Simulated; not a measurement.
# Ho2C4, PBE: a self-consistent calculation at fixed positions

Program: an electronic-structure code (development build), plane waves with its own PAW datasets. The cell is strained, with displaced atoms. It was generated, and needn't be a real material.

## Input

Lengths are in Å, energies in eV and positions fractional. Keys for the starting density, mixing and convergence are left out.

```yaml
crystal:
  lattice:
    - [-1.915615, 5.385331, 2.88693]
    - [3.635781, -0.067982, 0.005035]
    - [1.77965, 1.788803, -2.956275]
  atoms:
    - { symbol: Ho, position: [0.992625, 0.012666, 0.018118] }
    - { symbol: Ho, position: [0.498789, 0.997657, 0.527394] }
    - { symbol: C, position: [0.201065, 0.431542, 0.367662] }
    - { symbol: C, position: [0.699779, 0.393091, 0.908832] }
    - { symbol: C, position: [0.298583, 0.634045, 0.071924] }
    - { symbol: C, position: [0.796609, 0.584497, 0.606459] }
kpoints:
  mp_grid: { grid: [3, 6, 5], shift: [0.0, 0.0, 0.5] }
magnetization:
  spin_polarized: false
scf:
  occupations: { method: fermi_dirac }
  lower_state_search: "off"
hamiltonian:
  pseudopotentials: { kind: paw }
  xc: pbe
basis:
  ecutwfc: 420
```

## Result

- Free energy: -23636.8535 eV per cell, -3939.4756 eV per atom (its zero depends on the PAW datasets)
- Energy extrapolated to zero smearing: -23636.2448 eV per cell
- Valence electrons: 58
- k-points at the start of the run: 46
- Spin: not polarised

Electrons near each atom are the smooth valence density's integral over a sphere (radii in Å: Ho 1.40, C 1.06). The spheres may overlap, only waves up to 11 Å⁻¹ are summed, and the values aren't ionic charges.

| Atom | Electrons |
|---|---|
| Ho 1 | 19.10 |
| Ho 2 | 19.16 |
| C 3 | 4.60 |
| C 4 | 4.58 |
| C 5 | 4.67 |
| C 6 | 4.60 |

Long-wave Fourier components of the smooth valence density, as the integral over the cell of the density times exp(-iG·r), in electrons:

| h k l | d, Å | Re | Im |
|---|---|---|---|
| 1 0 0 | 6.070 | -0.08 | 0.72 |
| 0 0 1 | 3.469 | 0.88 | 0.81 |
| 1 -1 0 | 3.179 | -1.43 | 1.74 |
| 0 1 0 | 3.095 | 19.7 | -0.37 |
| 1 -1 -1 | 3.088 | 19.1 | 5.56 |
| 1 0 1 | 3.088 | 19.6 | -3.84 |
| 0 1 1 | 3.087 | 0.09 | -0.39 |
| 2 0 0 | 3.035 | 19.4 | 1.37 |
| 1 0 -1 | 2.941 | 29.0 | 4.32 |
| 2 -1 0 | 2.601 | 32.6 | 2.77 |
| 2 -1 -1 | 2.507 | -0.34 | 1.49 |
| 1 1 1 | 2.505 | 31.3 | -3.41 |
| 1 1 0 | 2.468 | 0.64 | -0.80 |
| 2 0 1 | 2.351 | -0.60 | 1.50 |

This state isn't known to be the ground state. Spin polarisation was switched off, and a magnetic state may lie much lower.
